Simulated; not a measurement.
# H9Li3Eu3, r2SCAN: a self-consistent calculation at fixed positions

Program: an electronic-structure code (development build), plane waves with its own PAW datasets. The cell is a slab in vacuum. It was generated, and needn't be a real material.

## Input

Lengths are in Å, energies in eV and positions fractional. Keys for the starting density, mixing and convergence are left out.

```yaml
crystal:
  lattice:
    - [3.726443, 0.0, 0.0]
    - [-0.003474, 3.758848, 0.0]
    - [0.0, 0.0, 26.48986589]
  atoms:
    - { symbol: H, position: [0.023902, 0.499834, 0.38488882] }
    - { symbol: H, position: [0.984564, 0.487873, 0.53182547] }
    - { symbol: H, position: [0.976206, 0.495306, 0.67912257] }
    - { symbol: H, position: [0.000262, 0.011987, 0.32087743] }
    - { symbol: H, position: [0.960902, 0.04581, 0.46169284] }
    - { symbol: H, position: [0.995194, 0.014284, 0.60179606] }
    - { symbol: H, position: [0.532892, 0.007928, 0.38864108] }
    - { symbol: H, position: [0.514857, 0.999212, 0.52790168] }
    - { symbol: H, position: [0.472547, 0.994959, 0.67306694] }
    - { symbol: Li, position: [0.981821, 0.012475, 0.39119344] }
    - { symbol: Li, position: [0.953395, 0.047764, 0.53442447] }
    - { symbol: Li, position: [0.99633, 0.978916, 0.67648484] }
    - { symbol: Eu, position: [0.492137, 0.508797, 0.32098493] }
    - { symbol: Eu, position: [0.495978, 0.515839, 0.45917684] }
    - { symbol: Eu, position: [0.423882, 0.526763, 0.60338882] }
kpoints:
  mp_grid: { grid: [5, 5, 1], shift: [0.0, 0.0, 0.0] }
magnetization:
  spin_polarized: false
scf:
  occupations: { method: fermi_dirac }
  lower_state_search: standard
hamiltonian:
  pseudopotentials: { kind: paw }
  xc: r2scan
efield:
  axis: 3
  dipole_correction: true
basis:
  ecutwfc: 500
```

## Result

- Free energy: -27083.4708 eV per cell, -1805.5647 eV per atom (its zero depends on the PAW datasets)
- Energy extrapolated to zero smearing: -27083.2397 eV per cell
- Valence electrons: 69
- k-points at the start of the run: 13
- Spin: not polarised

Electrons near each atom are the smooth valence density's integral over a sphere (radii in Å: H 0.66, Li 1.40, Eu 1.40). The spheres may overlap, only waves up to 11 Å⁻¹ are summed, and the values aren't ionic charges.

| Atom | Electrons |
|---|---|
| H 1 | 0.66 |
| H 2 | 0.66 |
| H 3 | 0.62 |
| H 4 | 0.63 |
| H 5 | 0.66 |
| H 6 | 0.66 |
| H 7 | 0.66 |
| H 8 | 0.66 |
| H 9 | 0.64 |
| Li 10 | 3.24 |
| Li 11 | 3.30 |
| Li 12 | 2.90 |
| Eu 13 | 14.74 |
| Eu 14 | 14.74 |
| Eu 15 | 14.65 |

Long-wave Fourier components of the smooth valence density, as its integral over the cell times exp(-iG·r), in electrons:

| h k l | d, Å | Re | Im |
|---|---|---|---|
| 0 0 1 | 26.490 | -50.0 | -7.52 |
| 0 0 2 | 13.245 | 11.3 | 4.21 |
| 0 0 3 | 8.830 | 13.4 | 5.40 |
| 0 0 4 | 6.622 | -11.0 | -7.27 |
| 0 0 5 | 5.298 | -2.64 | -4.31 |
| 0 0 6 | 4.415 | 6.13 | 19.8 |
| 0 0 7 | 3.784 | 3.22 | -25.2 |
| 0 1 0 | 3.759 | -25.2 | 2.66 |
| 1 0 0 | 3.726 | -24.0 | -4.79 |
| 0 1 1 | 3.722 | 17.7 | 4.86 |
| 0 1 -1 | 3.722 | 18.9 | -8.52 |
| 1 0 1 | 3.690 | 20.1 | 10.9 |
| 1 0 -1 | 3.690 | 14.8 | -3.96 |
| 0 1 2 | 3.616 | -3.08 | -3.72 |

This state isn't known to be the ground state.
